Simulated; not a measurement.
# Zr4Pd2, revPBE: a self-consistent calculation at fixed positions

Program: an electronic-structure code (development build), plane waves with its own PAW datasets. The cell is strained, with displaced atoms. It was generated, and needn't be a real material.

## Input

Lengths are in Å, energies in eV and positions fractional. Keys for the starting density, mixing and convergence are left out.

```yaml
crystal:
  lattice:
    - [-0.025604, 6.828144, -0.05325]
    - [3.288699, -0.012802, 0.045215]
    - [1.563526, 1.744459, -5.434233]
  atoms:
    - { symbol: Zr, position: [0.172191, 0.392705, 0.312278] }
    - { symbol: Zr, position: [0.670554, 0.367167, 0.341766] }
    - { symbol: Zr, position: [0.313853, 0.623737, 0.715535] }
    - { symbol: Zr, position: [0.807163, 0.63654, 0.712158] }
    - { symbol: Pd, position: [0.012966, 0.980308, 0.022436] }
    - { symbol: Pd, position: [0.511103, 0.039749, 0.98189] }
kpoints:
  mp_grid: { grid: [3, 6, 4], shift: [0.0, 0.0, 0.0] }
magnetization:
  spin_polarized: false
scf:
  occupations: { method: tetrahedron }
  lower_state_search: "off"
hamiltonian:
  pseudopotentials: { kind: paw }
  xc: revpbe
basis:
  ecutwfc: 420
```

## Result

- Free energy: -30713.8372 eV per cell, -5118.9729 eV per atom (its zero depends on the PAW datasets)
- Valence electrons: 84
- k-points at the start of the run: 38
- Spin: not polarised

Electrons near each atom are the smooth valence density's integral over a sphere (radii in Å: Zr 1.40, Pd 1.40). The spheres may overlap, only waves up to 11 Å⁻¹ are summed, and the values aren't ionic charges.

| Atom | Electrons |
|---|---|
| Zr 1 | 10.02 |
| Zr 2 | 10.01 |
| Zr 3 | 10.07 |
| Zr 4 | 10.08 |
| Pd 5 | 17.41 |
| Pd 6 | 17.43 |

Long-wave Fourier components of the smooth valence density, as the integral over the cell of the density times exp(-iG·r), in electrons:

| h k l | d, Å | Re | Im |
|---|---|---|---|
| 1 0 0 | 6.485 | -0.51 | -0.07 |
| 0 0 1 | 5.441 | 17.9 | 1.36 |
| 1 0 1 | 5.011 | -0.43 | -6.22 |
| 1 0 -1 | 3.645 | 1.47 | 2.56 |
| 2 0 1 | 3.272 | 11.5 | -3.92 |
| 2 0 0 | 3.243 | 8.08 | -5.64 |
| 0 1 0 | 3.171 | 6.20 | -0.92 |
| 0 1 1 | 3.124 | 13.8 | -0.21 |
| 1 -1 0 | 2.956 | -0.25 | -3.90 |
| 1 1 1 | 2.920 | 0.06 | 1.24 |
| 1 0 2 | 2.847 | -1.88 | -4.80 |
| 1 1 0 | 2.753 | 0.75 | 4.91 |
| 0 0 2 | 2.721 | 5.63 | 3.30 |
| 1 -1 -1 | 2.719 | 0.07 | -1.75 |

This state isn't known to be the ground state.
